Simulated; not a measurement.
# C2H4Cl2F2, a composed functional: a self-consistent calculation at fixed positions

Program: an electronic-structure code (development build), plane waves with its own PAW datasets. The cell is a slab in vacuum. It was generated, and needn't be a real material.

## Input

Lengths are in Å, energies in eV and positions fractional. Keys for the starting density, mixing and convergence are left out.

```yaml
crystal:
  lattice:
    - [6.822883, 0.0, 0.0]
    - [0.20647, 4.089188, 0.0]
    - [0.0, 0.0, 13.374722]
  atoms:
    - { symbol: C, position: [0.987956, 0.895137, 0.296176] }
    - { symbol: C, position: [0.764696, 0.360652, 0.049426] }
    - { symbol: H, position: [0.964923, 0.627223, 0.278325] }
    - { symbol: H, position: [0.804894, 0.114887, 0.073347] }
    - { symbol: H, position: [0.252358, 0.896906, 0.023919] }
    - { symbol: H, position: [0.513904, 0.417228, 0.323864] }
    - { symbol: Cl, position: [0.212806, 0.011521, 0.237715] }
    - { symbol: Cl, position: [0.562537, 0.507964, 0.119747] }
    - { symbol: F, position: [0.835292, 0.057282, 0.268226] }
    - { symbol: F, position: [0.924261, 0.547939, 0.083425] }
kpoints:
  mp_grid: { grid: [3, 5, 1], shift: [0.0, 0.5, 0.0] }
magnetization:
  spin_polarized: false
scf:
  occupations: { method: fermi_dirac }
  lower_state_search: "off"
hamiltonian:
  pseudopotentials: { kind: paw }
  xc: { exchange: { slater: 0.53, b88: 0.47 }, correlation: lyp }
basis:
  ecutwfc: 420
```

## Result

- Free energy: -4242.3536 eV per cell, -424.2354 eV per atom (its zero depends on the PAW datasets)
- Energy extrapolated to zero smearing: -4242.2786 eV per cell
- Valence electrons: 40
- k-points at the start of the run: 8
- Spin: not polarised

Electrons near each atom are the smooth valence density's integral over a sphere (radii in Å: C 1.06, H 0.66, Cl 1.28, F 0.96). The spheres may overlap, only waves up to 11 Å⁻¹ are summed, and the values aren't ionic charges.

| Atom | Electrons |
|---|---|
| C 1 | 4.73 |
| C 2 | 4.20 |
| H 3 | 0.79 |
| H 4 | 0.86 |
| H 5 | 0.42 |
| H 6 | 0.43 |
| Cl 7 | 6.18 |
| Cl 8 | 6.24 |
| F 9 | 6.88 |
| F 10 | 6.72 |

Long-wave Fourier components of the smooth valence density, as its integral over the cell times exp(-iG·r), in electrons:

| h k l | d, Å | Re | Im |
|---|---|---|---|
| 0 0 1 | 13.375 | 14.4 | -28.8 |
| 1 0 0 | 6.814 | 9.08 | 9.04 |
| 0 0 2 | 6.687 | -8.65 | -11.2 |
| 1 0 1 | 6.072 | 5.34 | -1.26 |
| 1 0 -1 | 6.072 | -3.95 | 13.4 |
| 1 0 2 | 4.773 | 0.17 | 4.50 |
| 1 0 -2 | 4.773 | -8.56 | 1.75 |
| 0 0 3 | 4.458 | 3.83 | -0.19 |
| 0 1 0 | 4.089 | 0.17 | -0.75 |
| 0 1 1 | 3.910 | -9.74 | -5.42 |
| 0 1 -1 | 3.910 | -9.10 | 4.26 |
| 1 0 3 | 3.731 | 10.6 | 6.28 |
| 1 0 -3 | 3.731 | -0.39 | -0.41 |
| 1 1 0 | 3.587 | 8.01 | -2.90 |

This state isn't known to be the ground state.
